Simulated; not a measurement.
# EuCo, PBE: a self-consistent calculation at fixed positions

Program: an electronic-structure code (development build), plane waves with its own PAW datasets. The cell is a known structure type with other elements put in, then strained and with its atoms displaced. It was generated, and needn't be a real material.

## Input

Lengths are in Å, energies in eV and positions fractional. Keys for the starting density, mixing and convergence are left out.

```yaml
crystal:
  lattice:
    - [3.391668, -0.005621, -0.016039]
    - [-0.005621, 3.331383, 0.012866]
    - [-0.016039, 0.012866, 3.347634]
  atoms:
    - { symbol: Eu, position: [0.001667, 0.011227, 0.97383] }
    - { symbol: Co, position: [0.539321, 0.51704, 0.476045] }
kpoints:
  mp_grid: { grid: [5, 5, 5], shift: [0.0, 0.0, 0.5] }
magnetization:
  spin_polarized: false
scf:
  occupations: { method: fermi_dirac }
  lower_state_search: "off"
hamiltonian:
  pseudopotentials: { kind: paw }
  xc: pbe
basis:
  ecutwfc: 420
```

## Result

- Free energy: -13886.1091 eV per cell, -6943.0545 eV per atom (its zero depends on the PAW datasets)
- Energy extrapolated to zero smearing: -13885.7435 eV per cell
- Valence electrons: 34
- k-points at the start of the run: 63
- Spin: not polarised

Electrons near each atom are the smooth valence density's integral over a sphere (radii in Å: Eu 1.40, Co 1.39). The spheres may overlap, only waves up to 11 Å⁻¹ are summed, and the values aren't ionic charges.

| Atom | Electrons |
|---|---|
| Eu 1 | 14.94 |
| Co 2 | 16.53 |

Long-wave Fourier components of the smooth valence density, as its integral over the cell times exp(-iG·r), in electrons:

| h k l | d, Å | Re | Im |
|---|---|---|---|
| 1 0 0 | 3.392 | -2.33 | 3.19 |
| 0 0 1 | 3.347 | -2.76 | -0.27 |
| 0 1 0 | 3.331 | -2.73 | 0.68 |
| 1 0 -1 | 2.394 | 17.6 | -5.57 |
| 1 -1 0 | 2.381 | 18.3 | -1.09 |
| 1 1 0 | 2.373 | 17.7 | -4.40 |
| 1 0 1 | 2.371 | 18.2 | 0.08 |
| 0 1 1 | 2.370 | 18.3 | 1.17 |
| 0 1 -1 | 2.352 | 17.7 | -4.48 |
| 1 -1 -1 | 1.951 | -3.31 | 2.08 |
| 1 1 -1 | 1.937 | -2.69 | 3.12 |
| 1 1 1 | 1.935 | -3.51 | 2.34 |
| 1 -1 1 | 1.929 | -3.83 | 1.14 |
| 2 0 0 | 1.696 | 11.4 | -3.97 |

This state isn't known to be the ground state.
